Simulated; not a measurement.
# Cu2F4, PBE0: a self-consistent calculation at fixed positions

Program: an electronic-structure code (development build), plane waves with its own PAW datasets. The cell is a known structure type with other elements put in, at an estimated volume. It was generated, and needn't be a real material.

## Input

Lengths are in Å, energies in eV and positions fractional. Keys for the starting density, mixing and convergence are left out.

```yaml
crystal:
  lattice:
    - [4.7302, 0.0, 0.0]
    - [0.0, 4.7302, 0.0]
    - [0.0, 0.0, 3.136986]
  atoms:
    - { symbol: Cu, position: [0.0, 0.0, 0.0], spin: 1.0 }
    - { symbol: Cu, position: [0.5, 0.5, 0.5], spin: -1.0 }
    - { symbol: F, position: [0.30356, 0.30356, 0.0], spin: 0.0 }
    - { symbol: F, position: [0.19644, 0.80356, 0.5], spin: 0.0 }
    - { symbol: F, position: [0.69644, 0.69644, 0.0], spin: 0.0 }
    - { symbol: F, position: [0.80356, 0.19644, 0.5], spin: 0.0 }
kpoints:
  mp_grid: { grid: [4, 4, 6], shift: [0, 0, 0] }
magnetization:
  spin_polarized: true
scf:
  occupations: { method: fermi_dirac, width: 0.138 }
hamiltonian:
  pseudopotentials: { kind: paw }
  xc: pbe0
basis:
  ecutwfc: 420
```

## Result

- Free energy: -16480.6245 eV per cell, -2746.7708 eV per atom (its zero depends on the PAW datasets)
- Energy extrapolated to zero smearing: -16480.6245 eV per cell
- Valence electrons: 66
- k-points at the start of the run: 28
- Spin: collinear
- Total spin moment of the cell: about 0.0 μB

Electrons near each atom are the smooth valence density's integral over a sphere (radii in Å: Cu 1.40, F 0.96). The spheres may overlap, only waves up to 11 Å⁻¹ are summed, and the values aren't ionic charges. The spin moments are the program's own, from other spheres that don't overlap.

| Atom | Electrons | Spin moment, μB |
|---|---|---|
| Cu 1 | 18.51 | 0.86 |
| Cu 2 | 18.51 | -0.86 |
| F 3 | 6.78 | 0.02 |
| F 4 | 6.78 | -0.02 |
| F 5 | 6.78 | 0.02 |
| F 6 | 6.78 | -0.02 |

Long-wave Fourier components of the smooth valence density, as its integral over the cell times exp(-iG·r), in electrons:

| h k l | d, Å | Re | Im |
|---|---|---|---|
| 1 1 0 | 3.345 | 32.4 | 0.00 |
| 1 -1 0 | 3.345 | 32.4 | 0.00 |
| 0 1 1 | 2.614 | 20.2 | 0.00 |
| 0 1 -1 | 2.614 | 20.2 | 0.00 |
| 1 0 1 | 2.614 | 20.2 | 0.00 |
| 1 0 -1 | 2.614 | 20.2 | 0.00 |
| 0 2 0 | 2.365 | 10.9 | 0.00 |
| 2 0 0 | 2.365 | 10.9 | 0.00 |
| 1 1 1 | 2.288 | -16.2 | 0.00 |
| 1 1 -1 | 2.288 | -16.2 | 0.00 |
| 1 -1 1 | 2.288 | 16.2 | 0.00 |
| 1 -1 -1 | 2.288 | 16.2 | 0.00 |
| 1 2 0 | 2.115 | 10.2 | 0.00 |
| 1 -2 0 | 2.115 | -10.2 | 0.00 |

This state isn't known to be the ground state.
